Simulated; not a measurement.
# Sr6F6Bi6S12, r2SCAN: a self-consistent calculation at fixed positions

Program: an electronic-structure code (development build), plane waves with its own PAW datasets. The cell is a slab in vacuum. It was generated, and needn't be a real material.

## Input

Lengths are in Å, energies in eV and positions fractional. Keys for the starting density, mixing and convergence are left out.

```yaml
crystal:
  lattice:
    - [4.240846, 0.0, 0.0]
    - [-0.281587, 14.119724, 0.0]
    - [0.0, 0.0, 27.67432772]
  atoms:
    - { symbol: Sr, position: [0.258029, 0.106443, 0.31248085] }
    - { symbol: Sr, position: [0.26916, 0.117676, 0.46683135] }
    - { symbol: Sr, position: [0.287013, 0.1267, 0.61092463] }
    - { symbol: Sr, position: [0.745907, 0.9063, 0.38587127] }
    - { symbol: Sr, position: [0.750028, 0.902047, 0.53625389] }
    - { symbol: Sr, position: [0.787174, 0.913796, 0.68918687] }
    - { symbol: F, position: [0.264901, 0.008676, 0.38883765] }
    - { symbol: F, position: [0.277272, 0.009323, 0.53714828] }
    - { symbol: F, position: [0.292552, 0.022655, 0.68565701] }
    - { symbol: F, position: [0.72861, 0.996373, 0.31404144] }
    - { symbol: F, position: [0.756637, 0.002097, 0.46275634] }
    - { symbol: F, position: [0.765306, 0.021973, 0.61359679] }
    - { symbol: Bi, position: [0.242873, 0.627845, 0.30714387] }
    - { symbol: Bi, position: [0.272702, 0.642305, 0.46381875] }
    - { symbol: Bi, position: [0.2501, 0.643699, 0.61469368] }
    - { symbol: Bi, position: [0.782884, 0.380857, 0.38597032] }
    - { symbol: Bi, position: [0.77269, 0.3854, 0.53585695] }
    - { symbol: Bi, position: [0.783123, 0.402288, 0.683012] }
    - { symbol: S, position: [0.272436, 0.385557, 0.31355793] }
    - { symbol: S, position: [0.252341, 0.386538, 0.45931012] }
    - { symbol: S, position: [0.286877, 0.400411, 0.61504439] }
    - { symbol: S, position: [0.731712, 0.616756, 0.38423144] }
    - { symbol: S, position: [0.788019, 0.635461, 0.54233191] }
    - { symbol: S, position: [0.785038, 0.636993, 0.69285613] }
    - { symbol: S, position: [0.234794, 0.813402, 0.31388516] }
    - { symbol: S, position: [0.240001, 0.816121, 0.46140632] }
    - { symbol: S, position: [0.272583, 0.828056, 0.61292105] }
    - { symbol: S, position: [0.736324, 0.205092, 0.38844878] }
    - { symbol: S, position: [0.745028, 0.207775, 0.53712627] }
    - { symbol: S, position: [0.781179, 0.203305, 0.68828955] }
kpoints:
  mp_grid: { grid: [4, 2, 1], shift: [0.5, 0.0, 0.0] }
magnetization:
  spin_polarized: false
scf:
  occupations: { method: fermi_dirac, width: 0.088 }
  lower_state_search: "off"
hamiltonian:
  pseudopotentials: { kind: paw }
  xc: r2scan
efield:
  axis: 3
  dipole_correction: true
  amplitude: -0.05
basis:
  ecutwfc: 500
```

## Result

- Free energy: -111558.5424 eV per cell, -3718.6181 eV per atom (its zero depends on the PAW datasets)
- Energy extrapolated to zero smearing: -111558.5133 eV per cell
- Valence electrons: 264
- k-points at the start of the run: 4
- Spin: not polarised

Electrons near each atom are the smooth valence density's integral over a sphere (radii in Å: Sr 1.40, F 0.96, Bi 1.40, S 1.32). The spheres may overlap, only waves up to 11 Å⁻¹ are summed, and the values aren't ionic charges.

| Atom | Electrons |
|---|---|
| Sr 1 | 7.90 |
| Sr 2 | 7.95 |
| Sr 3 | 7.96 |
| Sr 4 | 7.99 |
| Sr 5 | 7.95 |
| Sr 6 | 7.90 |
| F 7 | 6.73 |
| F 8 | 6.73 |
| F 9 | 6.70 |
| F 10 | 6.72 |
| F 11 | 6.73 |
| F 12 | 6.72 |
| Bi 13 | 12.53 |
| Bi 14 | 12.59 |
| Bi 15 | 12.56 |
| Bi 16 | 12.62 |
| Bi 17 | 12.58 |
| Bi 18 | 12.53 |
| S 19 | 5.10 |
| S 20 | 5.18 |
| S 21 | 5.18 |
| S 22 | 5.12 |
| S 23 | 5.18 |
| S 24 | 5.07 |
| S 25 | 5.15 |
| S 26 | 5.33 |
| S 27 | 5.29 |
| S 28 | 5.33 |
| S 29 | 5.34 |
| S 30 | 5.08 |

Long-wave Fourier components of the smooth valence density, as the integral over the cell of the density times exp(-iG·r), in electrons:

| h k l | d, Å | Re | Im |
|---|---|---|---|
| 0 0 1 | 27.674 | -184 | 0.01 |
| 0 1 0 | 14.120 | 12.0 | -0.10 |
| 0 0 2 | 13.837 | 28.0 | -0.94 |
| 0 1 1 | 12.577 | -3.69 | 0.77 |
| 0 1 -1 | 12.577 | -15.3 | 1.40 |
| 0 1 2 | 9.883 | 2.09 | -0.88 |
| 0 1 -2 | 9.883 | 5.32 | -2.69 |
| 0 0 3 | 9.225 | 56.6 | 1.55 |
| 0 1 3 | 7.723 | -5.72 | -1.14 |
| 0 1 -3 | 7.723 | 7.90 | 0.40 |
| 0 2 0 | 7.060 | 31.4 | -3.76 |
| 0 0 4 | 6.919 | -27.4 | -0.28 |
| 0 2 1 | 6.841 | -27.0 | 2.74 |
| 0 2 -1 | 6.841 | -13.7 | -0.18 |

This state isn't known to be the ground state.
